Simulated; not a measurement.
# Ca2Ti2N4, PBEsol: a self-consistent calculation at fixed positions

Program: an electronic-structure code (development build), plane waves with its own PAW datasets. The cell is strained, with displaced atoms. It was generated, and needn't be a real material.

## Input

Lengths are in Å, energies in eV and positions fractional. Keys for the starting density, mixing and convergence are left out.

```yaml
crystal:
  lattice:
    - [4.047925, -0.010082, -0.057993]
    - [-0.009255, 3.670568, 0.006816]
    - [-0.111124, 0.014228, 7.532848]
  atoms:
    - { symbol: Ca, position: [0.061275, 0.011278, 0.857535] }
    - { symbol: Ca, position: [0.580754, 0.505045, 0.147303] }
    - { symbol: Ti, position: [0.080514, 0.967628, 0.41716] }
    - { symbol: Ti, position: [0.586003, 0.484166, 0.589709] }
    - { symbol: "N", position: [0.596335, 0.002634, 0.487948] }
    - { symbol: "N", position: [0.054729, 0.504219, 0.511548] }
    - { symbol: "N", position: [0.129116, 0.993881, 0.168298] }
    - { symbol: "N", position: [0.610945, 0.523714, 0.836248] }
kpoints:
  mp_grid: { grid: [5, 5, 3], shift: [0.0, 0.0, 0.5] }
magnetization:
  spin_polarized: false
scf:
  occupations: { method: fermi_dirac }
  lower_state_search: "off"
hamiltonian:
  pseudopotentials: { kind: paw }
  xc: pbesol
basis:
  ecutwfc: 420
```

## Result

- Free energy: -10060.5593 eV per cell, -1257.5699 eV per atom (its zero depends on the PAW datasets)
- Energy extrapolated to zero smearing: -10060.5589 eV per cell
- Valence electrons: 64
- k-points at the start of the run: 38
- Spin: not polarised

Electrons near each atom are the smooth valence density's integral over a sphere (radii in Å: Ca 1.40, Ti 1.40, N 1.02). The spheres may overlap, only waves up to 11 Å⁻¹ are summed, and the values aren't ionic charges.

| Atom | Electrons |
|---|---|
| Ca 1 | 8.50 |
| Ca 2 | 8.50 |
| Ti 3 | 11.98 |
| Ti 4 | 11.93 |
| N 5 | 4.97 |
| N 6 | 5.00 |
| N 7 | 4.77 |
| N 8 | 4.80 |

Long-wave Fourier components of the smooth valence density, as its integral over the cell times exp(-iG·r), in electrons:

| h k l | d, Å | Re | Im |
|---|---|---|---|
| 0 0 1 | 7.530 | -12.4 | 0.14 |
| 1 0 0 | 4.047 | 0.69 | 1.65 |
| 0 0 2 | 3.765 | 8.53 | -0.11 |
| 0 1 0 | 3.671 | -0.10 | 1.42 |
| 1 0 -1 | 3.608 | 3.77 | 1.98 |
| 1 0 1 | 3.522 | -4.96 | -3.48 |
| 0 1 1 | 3.304 | 1.30 | -5.98 |
| 0 1 -1 | 3.295 | -1.30 | 4.88 |
| 1 0 -2 | 2.797 | -5.02 | -14.2 |
| 1 -1 0 | 2.725 | 19.1 | -13.7 |
| 1 0 2 | 2.717 | 7.11 | 14.9 |
| 1 1 0 | 2.712 | 20.3 | -11.3 |
| 0 1 2 | 2.633 | -0.89 | 16.9 |
| 0 1 -2 | 2.623 | 2.03 | -16.4 |

This state isn't known to be the ground state.
